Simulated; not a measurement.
# V2P2Na2O10, PBE: a self-consistent calculation at fixed positions

Program: an electronic-structure code (development build), plane waves with its own PAW datasets. The cell matches entry 1001468 of the Crystallography Open Database, at 1.005 times its volume per atom.

## Input

Lengths are in Å, energies in eV and positions fractional. Keys for the starting density, mixing and convergence are left out.

```yaml
crystal:
  lattice:
    - [6.540795, 0.0, 0.0]
    - [0.0, 8.478812, 0.0]
    - [-3.042107, 0.0, 6.453987]
  atoms:
    - { symbol: V, position: [0.7464, 0.2617, 0.0285] }
    - { symbol: V, position: [0.2536, 0.7617, 0.9715] }
    - { symbol: P, position: [0.2495, 0.4344, 0.2487] }
    - { symbol: P, position: [0.7505, 0.9344, 0.7513] }
    - { symbol: Na, position: [0.2473, 0.4129, 0.7167] }
    - { symbol: Na, position: [0.7527, 0.9129, 0.2833] }
    - { symbol: O, position: [0.7486, 0.1793, 0.7472] }
    - { symbol: O, position: [0.2514, 0.6793, 0.2528] }
    - { symbol: O, position: [0.8479, 0.0392, 0.1301] }
    - { symbol: O, position: [0.1521, 0.5392, 0.8699] }
    - { symbol: O, position: [0.0612, 0.3282, 0.0919] }
    - { symbol: O, position: [0.9388, 0.8282, 0.9081] }
    - { symbol: O, position: [0.6439, 0.463, 0.8664] }
    - { symbol: O, position: [0.3561, 0.963, 0.1336] }
    - { symbol: O, position: [0.4282, 0.1793, 0.8994] }
    - { symbol: O, position: [0.5718, 0.6793, 0.1006] }
kpoints:
  mp_grid: { grid: [3, 2, 3], shift: [0.0, 0.0, 0.0] }
magnetization:
  spin_polarized: false
scf:
  occupations: { method: fermi_dirac }
  lower_state_search: "off"
hamiltonian:
  pseudopotentials: { kind: paw }
  xc: pbe
basis:
  ecutwfc: 420
```

## Result

- Free energy: -15968.2706 eV per cell, -998.0169 eV per atom (its zero depends on the PAW datasets)
- Energy extrapolated to zero smearing: -15968.0925 eV per cell
- Valence electrons: 114
- k-points at the start of the run: 10
- Spin: not polarised

Electrons near each atom are the smooth valence density's integral over a sphere (radii in Å: V 1.40, P 1.39, Na 1.40, O 0.95). The spheres may overlap, only waves up to 11 Å⁻¹ are summed, and the values aren't ionic charges.

| Atom | Electrons |
|---|---|
| V 1 | 12.27 |
| V 2 | 12.27 |
| P 3 | 5.19 |
| P 4 | 5.19 |
| Na 5 | 8.78 |
| Na 6 | 8.78 |
| O 7 | 5.40 |
| O 8 | 5.40 |
| O 9 | 5.50 |
| O 10 | 5.50 |
| O 11 | 5.78 |
| O 12 | 5.78 |
| O 13 | 5.36 |
| O 14 | 5.36 |
| O 15 | 5.36 |
| O 16 | 5.36 |

Long-wave Fourier components of the smooth valence density, as the integral over the cell of the density times exp(-iG·r), in electrons:

| h k l | d, Å | Re | Im |
|---|---|---|---|
| 0 0 1 | 6.454 | 53.2 | 0.00 |
| 1 0 0 | 5.917 | -0.81 | 0.00 |
| 1 0 -1 | 5.750 | -1.86 | 0.00 |
| 0 1 1 | 5.136 | 12.4 | -12.7 |
| 0 1 -1 | 5.136 | -12.4 | 12.7 |
| 1 1 0 | 4.852 | 16.2 | 22.1 |
| 1 -1 0 | 4.852 | -16.2 | 22.1 |
| 1 1 -1 | 4.759 | 30.1 | -4.02 |
| 1 -1 -1 | 4.759 | -30.1 | -4.02 |
| 0 2 0 | 4.239 | -9.16 | 11.7 |
| 1 0 1 | 3.654 | 3.50 | 0.00 |
| 0 2 1 | 3.543 | -16.4 | 0.47 |
| 0 2 -1 | 3.543 | -16.4 | 0.47 |
| 1 0 -2 | 3.537 | -1.66 | 0.00 |

This state isn't known to be the ground state.
